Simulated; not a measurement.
# H6Mg2Os, r2SCAN: a self-consistent calculation at fixed positions

Program: an electronic-structure code (development build), plane waves with its own PAW datasets. The cell is a known structure type with other elements put in, at an estimated volume. It was generated, and needn't be a real material.

## Input

Lengths are in Å, energies in eV and positions fractional. Keys for the starting density, mixing and convergence are left out.

```yaml
crystal:
  lattice:
    - [0.0, 2.758896, 2.758896]
    - [2.758896, 0.0, 2.758896]
    - [2.758896, 2.758896, 0.0]
  atoms:
    - { symbol: H, position: [0.748, 0.252, 0.252] }
    - { symbol: H, position: [0.252, 0.748, 0.252] }
    - { symbol: H, position: [0.252, 0.748, 0.748] }
    - { symbol: H, position: [0.748, 0.252, 0.748] }
    - { symbol: H, position: [0.252, 0.252, 0.748] }
    - { symbol: H, position: [0.748, 0.748, 0.252] }
    - { symbol: Mg, position: [0.25, 0.25, 0.25] }
    - { symbol: Mg, position: [0.75, 0.75, 0.75] }
    - { symbol: Os, position: [0.0, 0.0, 0.0] }
kpoints:
  mp_grid: { grid: [6, 6, 6], shift: [0.0, 0.0, 0.0] }
magnetization:
  spin_polarized: false
scf:
  occupations: { method: gaussian, width: 0.0235 }
  lower_state_search: "off"
hamiltonian:
  pseudopotentials: { kind: paw }
  xc: r2scan
basis:
  ecutwfc: 500
```

## Result

- Free energy: -15336.6442 eV per cell, -1704.0716 eV per atom (its zero depends on the PAW datasets)
- Energy extrapolated to zero smearing: -15336.6442 eV per cell
- Valence electrons: 42
- k-points at the start of the run: 16
- Spin: not polarised

Electrons near each atom are the smooth valence density's integral over a sphere (radii in Å: H 0.66, Mg 1.40, Os 1.40). The spheres may overlap, only waves up to 11 Å⁻¹ are summed, and the values aren't ionic charges.

| Atom | Electrons |
|---|---|
| H 1 | 1.06 |
| H 2 | 1.06 |
| H 3 | 1.06 |
| H 4 | 1.06 |
| H 5 | 1.06 |
| H 6 | 1.06 |
| Mg 7 | 10.61 |
| Mg 8 | 10.61 |
| Os 9 | 18.02 |

Long-wave Fourier components of the smooth valence density, as its integral over the cell times exp(-iG·r), in electrons:

| h k l | d, Å | Re | Im |
|---|---|---|---|
| 0 0 1 | 3.186 | 9.84 | 0.00 |
| 0 1 0 | 3.186 | 9.84 | 0.00 |
| 1 0 0 | 3.186 | 9.84 | 0.00 |
| 1 1 1 | 3.186 | 9.84 | 0.00 |
| 0 1 1 | 2.759 | -3.92 | 0.00 |
| 1 0 1 | 2.759 | -3.92 | 0.00 |
| 1 1 0 | 2.759 | -3.92 | 0.00 |
| 0 1 -1 | 1.951 | 15.2 | 0.00 |
| 1 0 -1 | 1.951 | 15.2 | 0.00 |
| 1 1 2 | 1.951 | 15.2 | 0.00 |
| 1 -1 0 | 1.951 | 15.2 | 0.00 |
| 1 2 1 | 1.951 | 15.2 | 0.00 |
| 2 1 1 | 1.951 | 15.2 | 0.00 |
| 1 1 -1 | 1.664 | 3.37 | 0.00 |

This state isn't known to be the ground state.
